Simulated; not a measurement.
# YSbPd, r2SCAN: a self-consistent calculation at fixed positions

Program: an electronic-structure code (development build), plane waves with its own PAW datasets. The cell is a known structure type with other elements put in, then strained and with its atoms displaced. It was generated, and needn't be a real material.

## Input

Lengths are in Å, energies in eV and positions fractional. Keys for the starting density, mixing and convergence are left out.

```yaml
crystal:
  lattice:
    - [0.026411, 3.048425, 3.317746]
    - [3.271506, 0.092895, 3.251262]
    - [3.443253, 3.153688, -0.078851]
  atoms:
    - { symbol: "Y", position: [0.487691, 0.512026, 0.485958] }
    - { symbol: Sb, position: [0.981765, 0.006238, 0.982208] }
    - { symbol: Pd, position: [0.227676, 0.249658, 0.263181] }
kpoints:
  mp_grid: { grid: [5, 5, 5], shift: [0.5, 0.0, 0.0] }
magnetization:
  spin_polarized: false
scf:
  occupations: { method: fermi_dirac }
  lower_state_search: "off"
hamiltonian:
  pseudopotentials: { kind: paw }
  xc: r2scan
basis:
  ecutwfc: 500
```

## Result

- Free energy: -17348.0442 eV per cell, -5782.6814 eV per atom (its zero depends on the PAW datasets)
- Energy extrapolated to zero smearing: -17348.0422 eV per cell
- Valence electrons: 44
- k-points at the start of the run: 63
- Spin: not polarised

Electrons near each atom are the smooth valence density's integral over a sphere (radii in Å: Y 1.40, Sb 1.40, Pd 1.40). The spheres may overlap, only waves up to 11 Å⁻¹ are summed, and the values aren't ionic charges.

| Atom | Electrons |
|---|---|
| Y 1 | 8.98 |
| Sb 2 | 13.29 |
| Pd 3 | 17.57 |

Long-wave Fourier components of the smooth valence density, as the integral over the cell of the density times exp(-iG·r), in electrons:

| h k l | d, Å | Re | Im |
|---|---|---|---|
| 0 0 1 | 3.866 | 2.78 | -13.2 |
| 1 1 1 | 3.753 | 2.98 | 14.9 |
| 1 0 0 | 3.697 | 5.77 | -12.7 |
| 0 1 0 | 3.606 | 3.95 | -13.2 |
| 0 1 1 | 3.337 | 2.96 | 1.80 |
| 1 1 0 | 3.322 | 3.02 | -1.07 |
| 1 0 1 | 3.050 | 2.18 | 2.23 |
| 1 0 -1 | 2.407 | 20.4 | 2.09 |
| 1 1 2 | 2.324 | 19.3 | 2.46 |
| 1 2 1 | 2.305 | 19.4 | 1.63 |
| 0 1 -1 | 2.249 | 18.7 | -0.81 |
| 2 1 1 | 2.245 | 18.3 | 4.28 |
| 1 -1 0 | 2.185 | 17.9 | 2.64 |
| 0 1 2 | 2.056 | 4.17 | 8.32 |

This state isn't known to be the ground state.
